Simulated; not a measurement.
# Ge2Mn2Ho, r2SCAN: a self-consistent calculation at fixed positions

Program: an electronic-structure code (development build), plane waves with its own PAW datasets. The cell is a known structure type with other elements put in, then strained and with its atoms displaced. It was generated, and needn't be a real material.

## Input

Lengths are in Å, energies in eV and positions fractional. Keys for the starting density, mixing and convergence are left out.

```yaml
crystal:
  lattice:
    - [-0.001355, 4.135696, 0.001066]
    - [4.134336, -0.001355, 0.000412]
    - [2.065933, 2.065728, -5.596752]
  atoms:
    - { symbol: Ge, position: [0.433081, 0.390141, 0.209442] }
    - { symbol: Ge, position: [0.58066, 0.675194, 0.806412] }
    - { symbol: Mn, position: [0.775262, 0.19911, 0.521616] }
    - { symbol: Mn, position: [0.233212, 0.738553, 0.446438] }
    - { symbol: Ho, position: [0.988908, 0.003927, 0.043053] }
kpoints:
  mp_grid: { grid: [5, 5, 3], shift: [0.0, 0.0, 0.0] }
magnetization:
  spin_polarized: true
scf:
  occupations: { method: fermi_dirac }
hamiltonian:
  pseudopotentials: { kind: paw }
  xc: r2scan
basis:
  ecutwfc: 500
```

## Result

- Free energy: -27747.1819 eV per cell, -5549.4364 eV per atom (its zero depends on the PAW datasets)
- Energy extrapolated to zero smearing: -27747.1165 eV per cell
- Valence electrons: 79
- k-points at the start of the run: 38
- Spin: collinear
- Total spin moment of the cell: about 3.9 μB

Electrons near each atom are the smooth valence density's integral over a sphere (radii in Å: Ge 1.40, Mn 1.40, Ho 1.40). The spheres may overlap, only waves up to 11 Å⁻¹ are summed, and the values aren't ionic charges. The spin moments are the program's own, from other spheres that don't overlap.

| Atom | Electrons | Spin moment, μB |
|---|---|---|
| Ge 1 | 13.40 | -0.01 |
| Ge 2 | 13.26 | 0.02 |
| Mn 3 | 14.30 | -3.47 |
| Mn 4 | 14.24 | 3.66 |
| Ho 5 | 18.84 | 3.71 |

Long-wave Fourier components of the smooth valence density, as the integral over the cell of the density times exp(-iG·r), in electrons:

| h k l | d, Å | Re | Im |
|---|---|---|---|
| 0 0 1 | 5.598 | -0.96 | -7.77 |
| 1 0 0 | 3.880 | -1.00 | 1.88 |
| 1 0 1 | 3.879 | -8.48 | -2.36 |
| 0 1 0 | 3.879 | 5.03 | 3.01 |
| 0 1 1 | 3.878 | -2.44 | 1.43 |
| 1 -1 0 | 2.925 | 11.1 | 8.42 |
| 1 1 1 | 2.923 | 12.0 | -13.9 |
| 0 0 2 | 2.799 | 12.9 | -1.53 |
| 1 0 -1 | 2.771 | 16.9 | 3.97 |
| 0 1 -1 | 2.770 | 15.7 | 0.77 |
| 0 1 2 | 2.770 | 5.68 | -9.84 |
| 1 0 2 | 2.770 | 31.2 | -5.05 |
| 1 -1 -1 | 2.592 | 40.6 | 0.83 |
| 1 -1 1 | 2.592 | 26.0 | -4.43 |

This state isn't known to be the ground state. An open f shell has many self-consistent states, and a run often ends in a higher one.
